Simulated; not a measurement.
# Co2As2, PBE +U: a self-consistent calculation at fixed positions

Program: an electronic-structure code (development build), plane waves with its own PAW datasets. The cell is a known structure type with other elements put in, at an estimated volume. It was generated, and needn't be a real material.

## Input

Lengths are in Å, energies in eV and positions fractional. Keys for the starting density, mixing and convergence are left out.

```yaml
crystal:
  lattice:
    - [2.79878013, 2.79878013, 0.0]
    - [-2.79878013, 2.79878013, 0.0]
    - [0.0, 0.0, 5.59756027]
  atoms:
    - { symbol: Co, position: [0.0, 0.0, 0.0], spin: 4.0 }
    - { symbol: Co, position: [0.5, 0.5, 0.5], spin: 4.0 }
    - { symbol: As, position: [0.5, 0.0, 0.25] }
    - { symbol: As, position: [0.0, 0.5, 0.75] }
kpoints:
  mp_grid: { grid: [5, 5, 3], shift: [0.0, 0.0, 0.5] }
magnetization:
  spin_polarized: true
scf:
  occupations: { method: fermi_dirac }
hamiltonian:
  pseudopotentials: { kind: paw }
  xc: pbe
  hubbard:
    projectors: all-electron-ortho-atomic
    sites: [{ species: Co, l: d, u_eff: 4.95 }]
basis:
  ecutwfc: 420
```

## Result

- Free energy: -19958.5405 eV per cell, -4989.6351 eV per atom (its zero depends on the PAW datasets)
- Energy extrapolated to zero smearing: -19958.5203 eV per cell
- Valence electrons: 64
- k-points at the start of the run: 12
- Spin: collinear
- Total spin moment of the cell: about 4.0 μB

Electrons near each atom are the smooth valence density's integral over a sphere (radii in Å: Co 1.39, As 1.40). The spheres may overlap, only waves up to 11 Å⁻¹ are summed, and the values aren't ionic charges. The spin moments are the program's own, from other spheres that don't overlap.

| Atom | Electrons | Spin moment, μB |
|---|---|---|
| Co 1 | 16.34 | 2.28 |
| Co 2 | 16.34 | 2.28 |
| As 3 | 14.16 | -0.24 |
| As 4 | 14.16 | -0.24 |

Long-wave Fourier components of the smooth valence density, as the integral over the cell of the density times exp(-iG·r), in electrons:

| h k l | d, Å | Re | Im |
|---|---|---|---|
| 0 1 1 | 3.232 | 25.8 | -21.1 |
| 0 1 -1 | 3.232 | 25.8 | 21.1 |
| 1 0 1 | 3.232 | 25.8 | 21.1 |
| 1 0 -1 | 3.232 | 25.8 | -21.1 |
| 0 0 2 | 2.799 | 4.94 | 0.00 |
| 1 1 0 | 2.799 | 4.95 | 0.00 |
| 1 -1 0 | 2.799 | 4.95 | 0.00 |
| 1 1 2 | 1.979 | 33.0 | 0.00 |
| 1 1 -2 | 1.979 | 33.0 | 0.00 |
| 1 -1 2 | 1.979 | 33.0 | 0.00 |
| 1 -1 -2 | 1.979 | 33.0 | 0.00 |
| 0 2 0 | 1.979 | 33.0 | 0.00 |
| 2 0 0 | 1.979 | 33.0 | 0.00 |
| 0 1 3 | 1.688 | 16.3 | 11.7 |

This state isn't known to be the ground state.
